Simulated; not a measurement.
# Cu2P4Ho2, PBE: a self-consistent calculation at fixed positions

Program: an electronic-structure code (development build), plane waves with its own PAW datasets. The cell matches entry 1531904 of the Crystallography Open Database, at 1.013 times its volume per atom.

## Input

Lengths are in Å, energies in eV and positions fractional. Keys for the starting density, mixing and convergence are left out.

```yaml
crystal:
  lattice:
    - [2.64803124, 2.66410122, 0.0]
    - [2.64803124, -2.66410122, 0.0]
    - [0.0, 0.0, -9.68718426]
  atoms:
    - { symbol: Cu, position: [0.25, 0.25, 0.5], spin: 1.0 }
    - { symbol: Cu, position: [0.75, 0.75, 0.5], spin: -1.0 }
    - { symbol: P, position: [0.25, 0.25, 0.0] }
    - { symbol: P, position: [0.75, 0.75, 0.0] }
    - { symbol: Ho, position: [0.25, 0.75, 0.765], spin: 4.0 }
    - { symbol: Ho, position: [0.75, 0.25, 0.235], spin: -4.0 }
    - { symbol: P, position: [0.25, 0.75, 0.3403] }
    - { symbol: P, position: [0.75, 0.25, 0.6597] }
kpoints:
  mp_grid: { grid: [5, 5, 2], shift: [0.5, 0.5, 0.0] }
magnetization:
  spin_polarized: true
scf:
  occupations: { method: fermi_dirac, width: 0.0302 }
hamiltonian:
  pseudopotentials: { kind: paw }
  xc: pbe
basis:
  ecutwfc: 420
```

## Result

- Free energy: -38918.1466 eV per cell, -4864.7683 eV per atom (its zero depends on the PAW datasets)
- Energy extrapolated to zero smearing: -38918.1407 eV per cell
- Valence electrons: 100
- k-points at the start of the run: 26 (the crystal's symmetry wasn't imposed)
- Spin: collinear
- Total spin moment of the cell: about 0.0 μB

Electrons near each atom are the smooth valence density's integral over a sphere (radii in Å: Cu 1.40, P 1.39, Ho 1.40). The spheres may overlap, only waves up to 11 Å⁻¹ are summed, and the values aren't ionic charges. The spin moments are the program's own, from other spheres that don't overlap.

| Atom | Electrons | Spin moment, μB |
|---|---|---|
| Cu 1 | 18.84 | 0.00 |
| Cu 2 | 18.84 | 0.00 |
| P 3 | 4.45 | 0.00 |
| P 4 | 4.45 | 0.00 |
| Ho 5 | 18.96 | 3.76 |
| Ho 6 | 18.96 | -3.76 |
| P 7 | 4.71 | -0.01 |
| P 8 | 4.71 | 0.01 |

Long-wave Fourier components of the smooth valence density, as its integral over the cell times exp(-iG·r), in electrons:

| h k l | d, Å | Re | Im |
|---|---|---|---|
| 0 0 1 | 9.687 | -28.9 | 0.00 |
| 0 0 2 | 4.844 | 3.93 | 0.00 |
| 0 1 1 | 3.502 | -25.5 | 0.00 |
| 0 1 -1 | 3.502 | 25.5 | 0.00 |
| 1 0 1 | 3.502 | 25.5 | 0.00 |
| 1 0 -1 | 3.502 | -25.5 | 0.00 |
| 0 0 3 | 3.229 | -29.9 | 0.00 |
| 0 1 2 | 2.968 | -8.17 | 0.00 |
| 0 1 -2 | 2.968 | 8.17 | 0.00 |
| 1 0 2 | 2.968 | 8.17 | 0.00 |
| 1 0 -2 | 2.968 | -8.17 | 0.00 |
| 1 -1 0 | 2.664 | 2.84 | 0.00 |
| 1 1 0 | 2.648 | -2.90 | 0.00 |
| 1 -1 1 | 2.569 | -25.5 | 0.00 |

This state isn't known to be the ground state. An open f shell has many self-consistent states, and a run often ends in a higher one.
